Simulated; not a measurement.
# Ga4CaBaO8, r2SCAN: a self-consistent calculation at fixed positions

Program: an electronic-structure code (development build), plane waves with its own PAW datasets. The cell is strained, with displaced atoms. It was generated, and needn't be a real material.

## Input

Lengths are in Å, energies in eV and positions fractional. Keys for the starting density, mixing and convergence are left out.

```yaml
crystal:
  lattice:
    - [-0.01923, 0.020113, 5.180309]
    - [4.38084, -4.717257, 2.556835]
    - [4.224562, 4.559949, -2.587588]
  atoms:
    - { symbol: Ga, position: [0.583958, 0.152684, 0.459968] }
    - { symbol: Ga, position: [0.281694, 0.877818, 0.546167] }
    - { symbol: Ga, position: [0.627978, 0.545966, 0.885472] }
    - { symbol: Ga, position: [0.305579, 0.447745, 0.09635] }
    - { symbol: Ca, position: [0.935694, 0.506111, 0.524538] }
    - { symbol: Ba, position: [0.96651, 0.006989, 0.988809] }
    - { symbol: O, position: [0.297989, 0.114872, 0.471459] }
    - { symbol: O, position: [0.904506, 0.863069, 0.525612] }
    - { symbol: O, position: [0.262189, 0.522999, 0.871458] }
    - { symbol: O, position: [0.886505, 0.477228, 0.094853] }
    - { symbol: O, position: [0.390668, 0.672824, 0.331113] }
    - { symbol: O, position: [0.752631, 0.314395, 0.663028] }
    - { symbol: O, position: [0.611983, 0.167416, 0.212402] }
    - { symbol: O, position: [0.591065, 0.8057, 0.821818] }
kpoints:
  mp_grid: { grid: [4, 3, 3], shift: [0.5, 0.0, 0.0] }
magnetization:
  spin_polarized: false
scf:
  occupations: { method: fermi_dirac }
  lower_state_search: "off"
hamiltonian:
  pseudopotentials: { kind: paw }
  xc: r2scan
basis:
  ecutwfc: 500
```

## Result

- Free energy: -27504.7092 eV per cell, -1964.6221 eV per atom (its zero depends on the PAW datasets)
- Energy extrapolated to zero smearing: -27504.7092 eV per cell
- Valence electrons: 120
- k-points at the start of the run: 18
- Spin: not polarised

Electrons near each atom are the smooth valence density's integral over a sphere (radii in Å: Ga 1.40, Ca 1.40, Ba 1.40, O 0.95). The spheres may overlap, only waves up to 11 Å⁻¹ are summed, and the values aren't ionic charges.

| Atom | Electrons |
|---|---|
| Ga 1 | 14.25 |
| Ga 2 | 12.84 |
| Ga 3 | 14.02 |
| Ga 4 | 13.15 |
| Ca 5 | 8.38 |
| Ba 6 | 7.32 |
| O 7 | 5.90 |
| O 8 | 5.67 |
| O 9 | 5.91 |
| O 10 | 5.93 |
| O 11 | 5.68 |
| O 12 | 5.78 |
| O 13 | 5.73 |
| O 14 | 5.72 |

Long-wave Fourier components of the smooth valence density, as the integral over the cell of the density times exp(-iG·r), in electrons:

| h k l | d, Å | Re | Im |
|---|---|---|---|
| 0 1 0 | 6.432 | -11.4 | -1.02 |
| 0 0 1 | 6.198 | -9.56 | 3.49 |
| 0 1 -1 | 4.646 | -16.8 | 3.61 |
| 1 0 0 | 4.539 | -16.0 | 1.38 |
| 1 1 -1 | 4.510 | -11.6 | 0.09 |
| 1 0 -1 | 4.451 | 10.0 | 0.51 |
| 1 1 0 | 4.424 | 9.00 | 2.60 |
| 0 1 1 | 4.300 | -38.7 | -1.58 |
| 1 -1 0 | 3.256 | -10.4 | -5.68 |
| 1 2 -1 | 3.224 | -12.0 | -2.97 |
| 0 2 0 | 3.216 | 18.9 | -1.18 |
| 1 0 1 | 3.184 | -8.18 | 4.45 |
| 1 1 -2 | 3.174 | -10.6 | 0.39 |
| 1 -1 -1 | 3.160 | 24.7 | 15.5 |

This state isn't known to be the ground state.
